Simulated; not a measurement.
# Pr2S6Yb2, a composed functional: a self-consistent calculation at fixed positions

Program: an electronic-structure code (development build), plane waves with its own PAW datasets. The cell is a known structure type with other elements put in, then strained and with its atoms displaced. It was generated, and needn't be a real material.

## Input

Lengths are in Å, energies in eV and positions fractional. Keys for the starting density, mixing and convergence are left out.

```yaml
crystal:
  lattice:
    - [3.783569, -0.036573, 0.075244]
    - [1.951232, -6.240264, -0.059169]
    - [-0.184923, -0.146346, -9.359483]
  atoms:
    - { symbol: Pr, position: [0.705749, 0.534627, 0.749586] }
    - { symbol: Pr, position: [0.216568, 0.494039, 0.264334] }
    - { symbol: S, position: [0.359217, 0.303335, 0.94542] }
    - { symbol: S, position: [0.702512, 0.709661, 0.439253] }
    - { symbol: S, position: [0.654966, 0.713571, 0.068935] }
    - { symbol: S, position: [0.409987, 0.292572, 0.554382] }
    - { symbol: Yb, position: [0.054446, 0.017028, 0.995848] }
    - { symbol: Yb, position: [0.971559, 0.993072, 0.510942] }
    - { symbol: S, position: [0.078112, 0.837681, 0.757219] }
    - { symbol: S, position: [0.919091, 0.179408, 0.245105] }
kpoints:
  mp_grid: { grid: [5, 3, 2], shift: [0.5, 0.5, 0.0] }
magnetization:
  spin_polarized: false
scf:
  occupations: { method: fermi_dirac }
  lower_state_search: standard
hamiltonian:
  pseudopotentials: { kind: paw }
  xc: { exchange: r2scan, correlation: pbesol }
basis:
  ecutwfc: 500
```

## Result

- Free energy: -47023.8012 eV per cell, -4702.3801 eV per atom (its zero depends on the PAW datasets)
- Energy extrapolated to zero smearing: -47023.4227 eV per cell
- Valence electrons: 110
- k-points at the start of the run: 16
- Spin: not polarised

Electrons near each atom are the smooth valence density's integral over a sphere (radii in Å: Pr 1.40, S 1.32, Yb 1.40). The spheres may overlap, only waves up to 11 Å⁻¹ are summed, and the values aren't ionic charges.

| Atom | Electrons |
|---|---|
| Pr 1 | 10.33 |
| Pr 2 | 10.35 |
| S 3 | 5.46 |
| S 4 | 5.52 |
| S 5 | 5.43 |
| S 6 | 5.48 |
| Yb 7 | 22.16 |
| Yb 8 | 22.23 |
| S 9 | 5.65 |
| S 10 | 5.52 |

Long-wave Fourier components of the smooth valence density, as its integral over the cell times exp(-iG·r), in electrons:

| h k l | d, Å | Re | Im |
|---|---|---|---|
| 0 0 1 | 9.350 | -0.70 | 1.49 |
| 0 1 0 | 6.219 | 22.0 | 0.33 |
| 0 1 1 | 5.256 | -3.21 | -0.46 |
| 0 1 -1 | 5.104 | 4.75 | -5.44 |
| 0 0 2 | 4.675 | 26.5 | -0.36 |
| 0 1 2 | 3.795 | 44.5 | -5.77 |
| 0 1 -2 | 3.681 | 43.7 | 0.10 |
| 1 1 0 | 3.638 | 30.2 | -2.35 |
| 1 0 0 | 3.597 | 32.2 | -1.23 |
| 1 1 -1 | 3.424 | -6.54 | -18.0 |
| 1 0 -1 | 3.412 | 4.92 | -7.68 |
| 1 1 1 | 3.357 | 4.26 | -8.08 |
| 1 0 1 | 3.305 | -6.25 | -11.5 |
| 0 0 3 | 3.117 | 0.82 | 4.09 |

This state isn't known to be the ground state.
